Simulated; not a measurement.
# Br6C2H2, r2SCAN: a self-consistent calculation at fixed positions

Program: an electronic-structure code (development build), plane waves with its own PAW datasets. The cell is a slab in vacuum. It was generated, and needn't be a real material.

## Input

Lengths are in Å, energies in eV and positions fractional. Keys for the starting density, mixing and convergence are left out.

```yaml
crystal:
  lattice:
    - [6.089523, 0.0, 0.0]
    - [3.331671, -5.152641, 0.0]
    - [0.0, 0.0, 23.08502815]
  atoms:
    - { symbol: Br, position: [0.931303, 0.697889, 0.44797933] }
    - { symbol: Br, position: [0.615663, 0.02935, 0.60598581] }
    - { symbol: Br, position: [0.676344, 0.37425, 0.44883039] }
    - { symbol: Br, position: [0.031847, 0.299685, 0.60551659] }
    - { symbol: Br, position: [0.357122, 0.93281, 0.4486388] }
    - { symbol: Br, position: [0.299559, 0.610438, 0.6009386] }
    - { symbol: C, position: [0.676072, 0.646784, 0.47513534] }
    - { symbol: C, position: [0.332756, 0.311383, 0.63179599] }
    - { symbol: H, position: [0.66144, 0.655753, 0.5221898] }
    - { symbol: H, position: [0.331067, 0.334493, 0.36820401] }
kpoints:
  mp_grid: { grid: [4, 4, 1], shift: [0.0, 0.5, 0.0] }
magnetization:
  spin_polarized: false
scf:
  occupations: { method: cold, width: 0.0846 }
  lower_state_search: "off"
hamiltonian:
  pseudopotentials: { kind: paw }
  xc: r2scan
efield:
  axis: 3
  dipole_correction: true
basis:
  ecutwfc: 500
```

## Result

- Free energy: -17285.0266 eV per cell, -1728.5027 eV per atom (its zero depends on the PAW datasets)
- Energy extrapolated to zero smearing: -17285.0226 eV per cell
- Valence electrons: 52
- k-points at the start of the run: 8
- Spin: not polarised

Electrons near each atom are the smooth valence density's integral over a sphere (radii in Å: Br 1.40, C 1.06, H 0.66). The spheres may overlap, only waves up to 11 Å⁻¹ are summed, and the values aren't ionic charges.

| Atom | Electrons |
|---|---|
| Br 1 | 6.28 |
| Br 2 | 6.41 |
| Br 3 | 6.40 |
| Br 4 | 6.16 |
| Br 5 | 6.28 |
| Br 6 | 6.25 |
| C 7 | 4.37 |
| C 8 | 3.92 |
| H 9 | 0.88 |
| H 10 | 0.44 |

Long-wave Fourier components of the smooth valence density, as its integral over the cell times exp(-iG·r), in electrons:

| h k l | d, Å | Re | Im |
|---|---|---|---|
| 0 0 1 | 23.085 | -44.2 | 7.70 |
| 0 0 2 | 11.543 | 24.9 | -9.05 |
| 0 0 3 | 7.695 | -3.74 | 2.13 |
| 0 0 4 | 5.771 | -10.3 | 9.54 |
| 1 1 0 | 5.369 | -5.53 | -0.93 |
| 1 1 1 | 5.229 | 0.36 | 0.36 |
| 1 1 -1 | 5.229 | 8.21 | 4.11 |
| 0 1 0 | 5.153 | -5.10 | 0.26 |
| 1 0 0 | 5.114 | -5.02 | 0.17 |
| 0 1 1 | 5.029 | 9.03 | -2.17 |
| 0 1 -1 | 5.029 | -0.19 | -1.47 |
| 1 0 1 | 4.993 | 8.28 | -2.15 |
| 1 0 -1 | 4.993 | 0.15 | -0.95 |
| 1 1 2 | 4.868 | 4.69 | -2.72 |

This state isn't known to be the ground state.
